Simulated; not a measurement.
# Sn2Al2Sr3, PBE: a self-consistent calculation at fixed positions

Program: an electronic-structure code (development build), plane waves with its own PAW datasets. The cell is strained, with displaced atoms. It was generated, and needn't be a real material.

## Input

Lengths are in Å, energies in eV and positions fractional. Keys for the starting density, mixing and convergence are left out.

```yaml
crystal:
  lattice:
    - [0.025576, 0.004837, 4.889774]
    - [4.492406, 0.033206, 0.023098]
    - [2.307021, 9.841013, -2.423654]
  atoms:
    - { symbol: Sn, position: [0.327552, 0.609416, 0.733443] }
    - { symbol: Sn, position: [0.592397, 0.337941, 0.291295] }
    - { symbol: Al, position: [0.444386, 0.066979, 0.87929] }
    - { symbol: Al, position: [0.565009, 0.924968, 0.09847] }
    - { symbol: Sr, position: [0.975979, 0.503564, 0.991997] }
    - { symbol: Sr, position: [0.216591, 0.815207, 0.381445] }
    - { symbol: Sr, position: [0.818901, 0.173223, 0.634159] }
kpoints:
  mp_grid: { grid: [4, 4, 2], shift: [0.0, 0.0, 0.5] }
magnetization:
  spin_polarized: false
scf:
  occupations: { method: fermi_dirac }
  lower_state_search: "off"
hamiltonian:
  pseudopotentials: { kind: paw }
  xc: pbe
basis:
  ecutwfc: 420
```

## Result

- Free energy: -23758.3480 eV per cell, -3394.0497 eV per atom (its zero depends on the PAW datasets)
- Energy extrapolated to zero smearing: -23758.3085 eV per cell
- Valence electrons: 64
- k-points at the start of the run: 16
- Spin: not polarised

Electrons near each atom are the smooth valence density's integral over a sphere (radii in Å: Sn 1.40, Al 1.40, Sr 1.40). The spheres may overlap, only waves up to 11 Å⁻¹ are summed, and the values aren't ionic charges.

| Atom | Electrons |
|---|---|
| Sn 1 | 12.42 |
| Sn 2 | 12.31 |
| Al 3 | 2.32 |
| Al 4 | 2.13 |
| Sr 5 | 8.03 |
| Sr 6 | 8.04 |
| Sr 7 | 8.04 |

Long-wave Fourier components of the smooth valence density, as its integral over the cell times exp(-iG·r), in electrons:

| h k l | d, Å | Re | Im |
|---|---|---|---|
| 0 0 1 | 9.826 | -4.34 | 1.72 |
| 0 0 2 | 4.913 | -13.3 | 4.12 |
| 1 0 0 | 4.747 | -6.19 | -3.07 |
| 1 0 -1 | 4.743 | -2.51 | -3.74 |
| 0 1 1 | 4.393 | -12.5 | -1.14 |
| 0 1 0 | 4.365 | -12.1 | -1.89 |
| 1 0 1 | 3.922 | 10.8 | 5.81 |
| 1 0 -2 | 3.915 | 9.67 | 7.74 |
| 0 1 2 | 3.731 | 2.36 | 0.61 |
| 0 1 -1 | 3.679 | 0.70 | 3.43 |
| 1 1 0 | 3.325 | 19.8 | 5.82 |
| 1 -1 -1 | 3.291 | 21.0 | 1.43 |
| 0 0 3 | 3.275 | 20.9 | -2.54 |
| 1 1 1 | 3.161 | -16.1 | -0.89 |

This state isn't known to be the ground state.
